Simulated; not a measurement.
# Pb2B4, PBE: a self-consistent calculation at fixed positions

Program: an electronic-structure code (development build), plane waves with its own PAW datasets. The cell is a known structure type with other elements put in, at an estimated volume. It was generated, and needn't be a real material.

## Input

Lengths are in Å, energies in eV and positions fractional. Keys for the starting density, mixing and convergence are left out.

```yaml
crystal:
  lattice:
    - [1.715704, 2.971682, 0.0]
    - [-1.715704, 2.971682, 0.0]
    - [0.0, 0.0, 8.8483]
  atoms:
    - { symbol: Pb, position: [0.3333, 0.3334, 0.25] }
    - { symbol: Pb, position: [0.6666, 0.6667, 0.75] }
    - { symbol: B, position: [0.3333, 0.3334, 0.548] }
    - { symbol: B, position: [0.6666, 0.6667, 0.048] }
    - { symbol: B, position: [0.3333, 0.3334, 0.952] }
    - { symbol: B, position: [0.6667, 0.6667, 0.452] }
kpoints:
  mp_grid: { grid: [6, 6, 2], shift: [0.0, 0.0, 0.5] }
magnetization:
  spin_polarized: false
scf:
  occupations: { method: methfessel_paxton, width: 0.0156 }
  lower_state_search: "off"
hamiltonian:
  pseudopotentials: { kind: paw }
  xc: pbe
basis:
  ecutwfc: 420
```

## Result

- Free energy: -24428.1034 eV per cell, -4071.3506 eV per atom (its zero depends on the PAW datasets)
- Energy extrapolated to zero smearing: -24428.1034 eV per cell
- Valence electrons: 40
- k-points at the start of the run: 36
- Spin: not polarised

Electrons near each atom are the smooth valence density's integral over a sphere (radii in Å: Pb 1.40, B 1.15). The spheres may overlap, only waves up to 11 Å⁻¹ are summed, and the values aren't ionic charges.

| Atom | Electrons |
|---|---|
| Pb 1 | 12.10 |
| Pb 2 | 12.10 |
| B 3 | 2.46 |
| B 4 | 2.46 |
| B 5 | 2.46 |
| B 6 | 2.46 |

Long-wave Fourier components of the smooth valence density, as its integral over the cell times exp(-iG·r), in electrons:

| h k l | d, Å | Re | Im |
|---|---|---|---|
| 0 0 2 | 4.424 | -13.3 | 0.00 |
| 0 1 0 | 2.972 | -10.0 | 0.00 |
| 1 0 0 | 2.972 | -10.0 | 0.00 |
| 1 1 0 | 2.972 | -10.0 | 0.00 |
| 0 1 1 | 2.817 | -10.9 | 0.00 |
| 0 1 -1 | 2.817 | 10.9 | 0.00 |
| 1 0 1 | 2.817 | -10.9 | 0.00 |
| 1 0 -1 | 2.817 | 10.9 | 0.00 |
| 1 1 1 | 2.817 | 10.9 | 0.00 |
| 1 1 -1 | 2.817 | -10.9 | 0.00 |
| 0 1 2 | 2.467 | 4.60 | 0.00 |
| 0 1 -2 | 2.467 | 4.60 | 0.00 |
| 1 0 2 | 2.467 | 4.60 | 0.00 |
| 1 0 -2 | 2.467 | 4.60 | 0.00 |

This state isn't known to be the ground state.
